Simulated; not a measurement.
# OsBa2Ru, LDA with spin-orbit coupling: a self-consistent calculation at fixed positions

Program: an electronic-structure code (development build), plane waves with its own PAW datasets. The cell is a known structure type with other elements put in, at an estimated volume. It was generated, and needn't be a real material.

## Input

Lengths are in Å, energies in eV and positions fractional. Keys for the starting density, mixing and convergence are left out.

```yaml
crystal:
  lattice:
    - [4.15327822, 0.0, 0.0]
    - [-2.07663861, 3.59684619, 0.0]
    - [0.0, -2.3978935, 7.04695479]
  atoms:
    - { symbol: Os, position: [0.5, 0.0, 0.5], spin: 2, spin_axis: [1.0, 0.0, 0.0] }
    - { symbol: Ba, position: [0.24004, 0.48008, 0.72012] }
    - { symbol: Ba, position: [0.75996, 0.51992, 0.27988] }
    - { symbol: Ru, position: [0.0, 0.0, 0.0], spin: 2, spin_axis: [1.0, 0.0, 0.0] }
kpoints:
  mp_grid: { grid: [5, 5, 3], shift: [0.0, 0.5, 0.0] }
magnetization:
  noncollinear: true
  spin_orbit: true
scf:
  occupations: { method: fermi_dirac, width: 0.0566 }
hamiltonian:
  pseudopotentials: { kind: paw_fr }
  xc: lda
basis:
  ecutwfc: 420
```

## Result

- Free energy: -28467.8967 eV per cell, -7116.9742 eV per atom (its zero depends on the PAW datasets)
- Energy extrapolated to zero smearing: -28467.8550 eV per cell
- Valence electrons: 52
- k-points at the start of the run: 24
- Spin: spinor wavefunctions
- Total spin moment of the cell: about (1.6, 0.0, 0.0) μB

Electrons near each atom are the smooth valence density's integral over a sphere (radii in Å: Os 1.40, Ba 1.40, Ru 1.40). The spheres may overlap, only waves up to 11 Å⁻¹ are summed, and the values aren't ionic charges. The spin moments are the program's own, under a smooth weight round each atom that overlaps its neighbours', so an atom can show some of a neighbour's spin and they needn't add up to the total.

| Atom | Electrons | Spin moment (x, y, z), μB |
|---|---|---|
| Os 1 | 14.94 | 0.28, 0.00, 0.00 |
| Ba 2 | 7.60 | 0.01, 0.00, 0.00 |
| Ba 3 | 7.60 | 0.01, 0.00, 0.00 |
| Ru 4 | 14.84 | 0.97, 0.00, 0.00 |

Long-wave Fourier components of the smooth valence density, as its integral over the cell times exp(-iG·r), in electrons:

| h k l | d, Å | Re | Im |
|---|---|---|---|
| 0 0 1 | 7.047 | -2.88 | 0.00 |
| 0 1 -1 | 3.546 | 0.94 | 0.00 |
| 1 -1 0 | 3.546 | 0.94 | 0.00 |
| 1 0 0 | 3.546 | 0.94 | 0.00 |
| 0 0 2 | 3.523 | 13.3 | 0.00 |
| 0 1 0 | 3.405 | 12.6 | 0.00 |
| 1 0 -1 | 3.405 | 12.6 | 0.00 |
| 1 -1 1 | 3.405 | 12.6 | 0.00 |
| 1 -1 -1 | 2.974 | 25.1 | 0.00 |
| 1 0 1 | 2.974 | 25.1 | 0.00 |
| 0 1 -2 | 2.974 | 25.2 | 0.00 |
| 0 1 1 | 2.740 | 2.31 | 0.00 |
| 1 0 -2 | 2.740 | 2.31 | 0.00 |
| 1 -1 2 | 2.740 | 2.31 | 0.00 |

This state isn't known to be the ground state.
